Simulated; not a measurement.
# Au8In4Cs2, r2SCAN: a self-consistent calculation at fixed positions

Program: an electronic-structure code (development build), plane waves with its own PAW datasets. The cell is a known structure type with other elements put in, at an estimated volume. It was generated, and needn't be a real material.

## Input

Lengths are in Å, energies in eV and positions fractional. Keys for the starting density, mixing and convergence are left out.

```yaml
crystal:
  lattice:
    - [-4.485236, 4.485236, 4.20028]
    - [4.485236, -4.485236, 4.20028]
    - [4.485236, 4.485236, -4.20028]
  atoms:
    - { symbol: Au, position: [0.98644, 0.48644, 0.80394] }
    - { symbol: Au, position: [0.48644, 0.6825, 0.5] }
    - { symbol: Au, position: [0.6825, 0.1825, 0.19606] }
    - { symbol: Au, position: [0.1825, 0.98644, 0.5] }
    - { symbol: Au, position: [0.51356, 0.3175, 0.5] }
    - { symbol: Au, position: [0.01356, 0.51356, 0.19606] }
    - { symbol: Au, position: [0.8175, 0.01356, 0.5] }
    - { symbol: Au, position: [0.3175, 0.8175, 0.80394] }
    - { symbol: In, position: [0.641, 0.141, 0.782] }
    - { symbol: In, position: [0.141, 0.359, 0.5] }
    - { symbol: In, position: [0.359, 0.859, 0.218] }
    - { symbol: In, position: [0.859, 0.641, 0.5] }
    - { symbol: Cs, position: [0.25, 0.25, 0.0] }
    - { symbol: Cs, position: [0.75, 0.75, 0.0] }
kpoints:
  mp_grid: { grid: [3, 3, 3], shift: [0.0, 0.0, 0.0] }
magnetization:
  spin_polarized: false
scf:
  occupations: { method: fermi_dirac, width: 0.0136 }
  lower_state_search: "off"
hamiltonian:
  pseudopotentials: { kind: paw }
  xc: r2scan
basis:
  ecutwfc: 500
```

## Result

- Free energy: -139131.0205 eV per cell, -9937.9300 eV per atom (its zero depends on the PAW datasets)
- Energy extrapolated to zero smearing: -139131.0182 eV per cell
- Valence electrons: 222
- k-points at the start of the run: 6
- Spin: not polarised

Electrons near each atom are the smooth valence density's integral over a sphere (radii in Å: Au 1.40, In 1.40, Cs 1.40). The spheres may overlap, only waves up to 11 Å⁻¹ are summed, and the values aren't ionic charges.

| Atom | Electrons |
|---|---|
| Au 1 | 17.87 |
| Au 2 | 17.87 |
| Au 3 | 17.87 |
| Au 4 | 17.87 |
| Au 5 | 17.87 |
| Au 6 | 17.87 |
| Au 7 | 17.87 |
| Au 8 | 17.87 |
| In 9 | 11.43 |
| In 10 | 11.43 |
| In 11 | 11.43 |
| In 12 | 11.43 |
| Cs 13 | 6.73 |
| Cs 14 | 6.73 |

Long-wave Fourier components of the smooth valence density, as its integral over the cell times exp(-iG·r), in electrons:

| h k l | d, Å | Re | Im |
|---|---|---|---|
| 0 0 1 | 6.343 | -49.7 | 0.00 |
| 1 -1 0 | 6.343 | -49.7 | 0.00 |
| 1 -1 1 | 4.485 | -37.9 | 0.00 |
| 1 -1 -1 | 4.485 | -37.9 | 0.00 |
| 1 1 -1 | 4.200 | -29.4 | 0.00 |
| 2 -1 -1 | 3.620 | 15.8 | 0.00 |
| 0 1 1 | 3.620 | -15.8 | 0.00 |
| 0 1 -2 | 3.620 | 15.8 | 0.00 |
| 1 0 1 | 3.620 | 15.8 | 0.00 |
| 1 0 -2 | 3.620 | -15.8 | 0.00 |
| 1 -2 0 | 3.620 | 15.8 | 0.00 |
| 1 -2 1 | 3.620 | -15.8 | 0.00 |
| 2 -1 0 | 3.620 | -15.8 | 0.00 |
| 0 2 -1 | 3.502 | -4.35 | 0.00 |

This state isn't known to be the ground state.
